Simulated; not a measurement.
# F6Rb2KCr, PBE +U: a self-consistent calculation at fixed positions

Program: an electronic-structure code (development build), plane waves with its own PAW datasets. The cell is disordered. It was generated, and needn't be a real material.

## Input

Lengths are in Å, energies in eV and positions fractional. Keys for the starting density, mixing and convergence are left out.

```yaml
crystal:
  lattice:
    - [6.111363, -0.235662, 0.931902]
    - [1.20885, 5.138776, -0.687727]
    - [0.052342, 0.62339, 5.390528]
  atoms:
    - { symbol: F, position: [0.309078, 0.21853, 0.87168], spin: 0.0 }
    - { symbol: F, position: [0.105991, 0.060238, 0.847512], spin: 0.0 }
    - { symbol: F, position: [0.328758, 0.045039, 0.11832], spin: 0.0 }
    - { symbol: F, position: [0.644299, 0.39035, 0.77421], spin: 0.0 }
    - { symbol: F, position: [0.862533, 0.146395, 0.758812], spin: 0.0 }
    - { symbol: F, position: [0.629521, 0.143379, 0.951055], spin: 0.0 }
    - { symbol: Rb, position: [0.998167, 0.606637, 0.781428], spin: 0.0 }
    - { symbol: Rb, position: [0.401039, 0.553937, 0.209357], spin: 0.0 }
    - { symbol: K, position: [0.921761, 0.201961, 0.290414], spin: 0.0 }
    - { symbol: Cr, position: [0.588151, 0.903696, 0.567687], spin: 3.0 }
kpoints:
  mp_grid: { grid: [3, 4, 4], shift: [0.0, 0.5, 0.5] }
magnetization:
  spin_polarized: true
scf:
  occupations: { method: gaussian, width: 0.0284 }
  lower_state_search: "off"
hamiltonian:
  pseudopotentials: { kind: paw }
  xc: pbe
  hubbard:
    projectors: all-electron-ortho-atomic
    sites: [{ species: Cr, l: d, u_eff: 4.16 }]
basis:
  ecutwfc: 420
```

## Result

- Free energy: -16283.5303 eV per cell, -1628.3530 eV per atom (its zero depends on the PAW datasets)
- Energy extrapolated to zero smearing: -16283.5299 eV per cell
- Valence electrons: 83
- k-points at the start of the run: 24
- Spin: collinear
- Total spin moment of the cell: about 5.0 μB

Electrons near each atom are the smooth valence density's integral over a sphere (radii in Å: F 0.96, Rb 1.40, K 1.40, Cr 1.40). The spheres may overlap, only waves up to 11 Å⁻¹ are summed, and the values aren't ionic charges. The spin moments are the program's own, from other spheres that don't overlap.

| Atom | Electrons | Spin moment, μB |
|---|---|---|
| F 1 | 6.72 | 0.14 |
| F 2 | 6.69 | 0.18 |
| F 3 | 6.71 | -0.13 |
| F 4 | 6.72 | -0.15 |
| F 5 | 6.75 | -0.18 |
| F 6 | 6.72 | -0.37 |
| Rb 7 | 7.52 | 0.02 |
| Rb 8 | 7.51 | 0.03 |
| K 9 | 7.90 | 0.02 |
| Cr 10 | 12.79 | 4.13 |

Eigenvalues of the Hubbard occupation matrices (spin up; spin down):

- Cr 10 3d: 0.96 0.98 0.99 0.99 0.99; 0.01 0.01 0.01 0.01 0.02

Long-wave Fourier components of the smooth valence density, as its integral over the cell times exp(-iG·r), in electrons:

| h k l | d, Å | Re | Im |
|---|---|---|---|
| 1 0 0 | 6.020 | -7.57 | 4.92 |
| 0 0 1 | 5.356 | 10.9 | 18.6 |
| 0 1 0 | 5.243 | 17.1 | -18.5 |
| 1 0 1 | 4.363 | -8.45 | -7.71 |
| 1 1 0 | 4.342 | 0.11 | -4.31 |
| 0 1 -1 | 3.829 | -4.39 | -18.9 |
| 1 0 -1 | 3.718 | 11.4 | -15.2 |
| 0 1 1 | 3.670 | 6.10 | -10.9 |
| 1 -1 0 | 3.654 | -4.00 | 5.03 |
| 1 1 1 | 3.514 | 0.48 | -1.35 |
| 1 1 -1 | 3.248 | 9.92 | 5.75 |
| 1 -1 1 | 3.214 | 11.6 | -18.0 |
| 2 0 0 | 3.010 | 4.29 | -2.57 |
| 1 -1 -1 | 2.855 | -3.11 | -15.8 |

This state isn't known to be the ground state.
